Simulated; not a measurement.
# CuEuO2, RPBE with spin-orbit coupling: a self-consistent calculation at fixed positions

Program: an electronic-structure code (development build), plane waves with its own PAW datasets. The cell is strained, with displaced atoms. It was generated, and needn't be a real material.

## Input

Lengths are in Å, energies in eV and positions fractional. Keys for the starting density, mixing and convergence are left out.

```yaml
crystal:
  lattice:
    - [1.924471, 3.350265, 0.022621]
    - [-1.803292, 3.280302, 0.059894]
    - [-0.098818, -2.135513, 5.781556]
  atoms:
    - { symbol: Cu, position: [0.966742, 0.047447, 0.001034], spin: 1, spin_axis: [-0.01603, -0.34644, 0.93793] }
    - { symbol: Eu, position: [0.50728, 0.505863, 0.488092], spin: 7, spin_axis: [-0.01603, -0.34644, 0.93793] }
    - { symbol: O, position: [0.111176, 0.09479, 0.320174] }
    - { symbol: O, position: [0.903175, 0.894731, 0.687475] }
kpoints:
  mp_grid: { grid: [6, 6, 3], shift: [0.0, 0.5, 0.5] }
magnetization:
  noncollinear: true
  spin_orbit: true
scf:
  occupations: { method: fermi_dirac, width: 0.056 }
hamiltonian:
  pseudopotentials: { kind: paw_fr }
  xc: rpbe
basis:
  ecutwfc: 420
```

## Result

- Free energy: -16558.6605 eV per cell, -4139.6651 eV per atom (its zero depends on the PAW datasets)
- Energy extrapolated to zero smearing: -16558.6377 eV per cell
- Valence electrons: 48
- k-points at the start of the run: 108
- Spin: spinor wavefunctions
- Total spin moment of the cell: about (-0.5, 0.9, 5.9) μB

Electrons near each atom are the smooth valence density's integral over a sphere (radii in Å: Cu 1.40, Eu 1.40, O 0.95). The spheres may overlap, only waves up to 11 Å⁻¹ are summed, and the values aren't ionic charges. The spin moments are the program's own, under a smooth weight round each atom that overlaps its neighbours', so an atom can show some of a neighbour's spin and they needn't add up to the total.

| Atom | Electrons | Spin moment (x, y, z), μB |
|---|---|---|
| Cu 1 | 18.89 | 0.01, -0.02, -0.14 |
| Eu 2 | 14.74 | -0.46, 0.87, 5.86 |
| O 3 | 5.69 | 0.00, 0.00, 0.01 |
| O 4 | 5.65 | 0.00, -0.01, -0.06 |

Long-wave Fourier components of the smooth valence density, as its integral over the cell times exp(-iG·r), in electrons:

| h k l | d, Å | Re | Im |
|---|---|---|---|
| 0 0 1 | 5.807 | -1.16 | -1.03 |
| 1 0 0 | 3.239 | 11.9 | 3.23 |
| 1 1 -1 | 3.239 | 12.0 | 0.47 |
| 0 1 0 | 3.161 | 11.7 | -3.74 |
| 1 1 0 | 3.123 | 27.3 | -2.17 |
| 1 0 -1 | 3.092 | 26.3 | 1.91 |
| 0 1 -1 | 2.972 | 25.2 | -5.09 |
| 0 0 2 | 2.903 | 17.7 | 1.51 |
| 1 0 1 | 2.623 | 14.6 | 3.47 |
| 0 1 1 | 2.615 | 14.3 | -3.81 |
| 1 1 -2 | 2.604 | 14.4 | -3.23 |
| 1 1 1 | 2.432 | -2.46 | -0.94 |
| 1 0 -2 | 2.403 | -2.40 | 4.35 |
| 0 1 -2 | 2.321 | -2.22 | -2.77 |

This state isn't known to be the ground state.
